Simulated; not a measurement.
# AgCrSe2, a composed functional: a self-consistent calculation at fixed positions

Program: an electronic-structure code (development build), plane waves with its own PAW datasets. The cell matches entry 9012117 of the Crystallography Open Database, at 1.006 times its volume per atom.

## Input

Lengths are in Å, energies in eV and positions fractional. Keys for the starting density, mixing and convergence are left out.

```yaml
crystal:
  lattice:
    - [1.844387, 3.19457, 0.0]
    - [-1.844387, 3.19457, 0.0]
    - [-1.844387, 1.064853, 7.085125]
  atoms:
    - { symbol: Ag, position: [0.1529, 0.6942, 0.4587], spin: 0.0 }
    - { symbol: Cr, position: [0.0, 0.0, 0.0], spin: 3.0 }
    - { symbol: Se, position: [0.2694, 0.4612, 0.8082], spin: 0.0 }
    - { symbol: Se, position: [0.7335, 0.533, 0.2005], spin: 0.0 }
kpoints:
  mp_grid: { grid: [3, 4, 2], shift: [0, 0, 0] }
magnetization:
  spin_polarized: true
scf:
  occupations: { method: gaussian, width: 0.012 }
hamiltonian:
  pseudopotentials: { kind: paw }
  xc:
    exchange: hjs_pbesol
    correlation: pbesol
    exx: { coeff: 0.163, omega: 0.166 }
basis:
  ecutwfc: 420
```

## Result

The hybrid ran on the mesh above. Its free energy and density were then corrected to a 6×6×3 mesh, by adding the change that a PBEsol run showed between the two meshes.

- Free energy: -21759.0786 eV per cell, -5439.7697 eV per atom (its zero depends on the PAW datasets)
- Valence electrons: 65
- Spin: collinear
- Total spin moment of the cell: about 3.0 μB

Electrons near each atom are the smooth valence density's integral over a sphere (radii in Å: Ag 1.40, Cr 1.40, Se 1.40). The spheres may overlap, only waves up to 11 Å⁻¹ are summed, and the values aren't ionic charges. The spin moments are the program's own, from other spheres that don't overlap.

| Atom | Electrons | Spin moment, μB |
|---|---|---|
| Ag 1 | 17.99 | -0.01 |
| Cr 2 | 13.25 | 2.96 |
| Se 3 | 15.17 | -0.12 |
| Se 4 | 15.15 | -0.09 |

Long-wave Fourier components of the smooth valence density, as its integral over the cell times exp(-iG·r), in electrons:

| h k l | d, Å | Re | Im |
|---|---|---|---|
| 0 0 1 | 7.085 | 5.72 | -4.72 |
| 0 0 2 | 3.543 | 3.78 | 7.98 |
| 0 1 1 | 3.159 | 14.6 | -10.7 |
| 1 0 0 | 3.159 | 14.6 | -10.7 |
| 1 1 0 | 3.159 | 14.6 | 10.7 |
| 0 1 0 | 3.059 | -16.5 | 11.6 |
| 1 0 -1 | 3.059 | -16.5 | 11.6 |
| 1 1 1 | 3.059 | -16.5 | -11.6 |
| 0 1 2 | 2.738 | 18.1 | 6.94 |
| 1 0 1 | 2.738 | 18.1 | 6.94 |
| 1 1 -1 | 2.738 | 18.1 | -6.94 |
| 0 1 -1 | 2.554 | -1.05 | -11.5 |
| 1 0 -2 | 2.554 | -1.05 | -11.5 |
| 1 1 2 | 2.554 | -1.05 | 11.5 |

This state isn't known to be the ground state.
